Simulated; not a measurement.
# Y2CuB2Br2, r2SCAN: a self-consistent calculation at fixed positions

Program: an electronic-structure code (development build), plane waves with its own PAW datasets. The cell is a known structure type with other elements put in, at an estimated volume. It was generated, and needn't be a real material.

## Input

Lengths are in Å, energies in eV and positions fractional. Keys for the starting density, mixing and convergence are left out.

```yaml
crystal:
  lattice:
    - [0.0, 3.926633, 0.0]
    - [3.926633, 0.0, 0.0]
    - [1.963317, 1.963317, -8.429815]
  atoms:
    - { symbol: "Y", position: [0.395, 0.395, 0.21] }
    - { symbol: "Y", position: [0.605, 0.605, 0.79] }
    - { symbol: Cu, position: [0.0, 0.0, 0.0] }
    - { symbol: B, position: [0.5, 0.0, 0.0] }
    - { symbol: B, position: [0.0, 0.5, 0.0] }
    - { symbol: Br, position: [0.147, 0.147, 0.706] }
    - { symbol: Br, position: [0.853, 0.853, 0.294] }
kpoints:
  mp_grid: { grid: [5, 5, 2], shift: [0.5, 0.5, 0.0] }
magnetization:
  spin_polarized: false
scf:
  occupations: { method: fermi_dirac, width: 0.0939 }
  lower_state_search: "off"
hamiltonian:
  pseudopotentials: { kind: paw }
  xc: r2scan
basis:
  ecutwfc: 500
```

## Result

- Free energy: -20251.6033 eV per cell, -2893.0862 eV per atom (its zero depends on the PAW datasets)
- Energy extrapolated to zero smearing: -20251.5316 eV per cell
- Valence electrons: 61
- k-points at the start of the run: 18
- Spin: not polarised

Electrons near each atom are the smooth valence density's integral over a sphere (radii in Å: Y 1.40, Cu 1.40, B 1.15, Br 1.40). The spheres may overlap, only waves up to 11 Å⁻¹ are summed, and the values aren't ionic charges.

| Atom | Electrons |
|---|---|
| Y 1 | 9.00 |
| Y 2 | 9.00 |
| Cu 3 | 19.59 |
| B 4 | 2.85 |
| B 5 | 2.85 |
| Br 6 | 6.30 |
| Br 7 | 6.30 |

Long-wave Fourier components of the smooth valence density, as its integral over the cell times exp(-iG·r), in electrons:

| h k l | d, Å | Re | Im |
|---|---|---|---|
| 0 0 1 | 8.430 | 25.3 | 0.00 |
| 0 0 2 | 4.215 | 0.57 | 0.00 |
| 0 1 1 | 3.824 | 10.3 | 0.00 |
| 1 0 1 | 3.824 | 10.3 | 0.00 |
| 0 1 0 | 3.824 | 10.3 | 0.00 |
| 1 0 0 | 3.824 | 10.3 | 0.00 |
| 0 1 2 | 3.219 | 13.3 | 0.00 |
| 0 1 -1 | 3.219 | 13.3 | 0.00 |
| 1 0 2 | 3.219 | 13.3 | 0.00 |
| 1 0 -1 | 3.219 | 13.3 | 0.00 |
| 0 0 3 | 2.810 | 13.4 | 0.00 |
| 1 1 1 | 2.776 | 25.9 | 0.00 |
| 1 -1 0 | 2.776 | 25.9 | 0.00 |
| 1 1 0 | 2.637 | 12.4 | 0.00 |

This state isn't known to be the ground state.
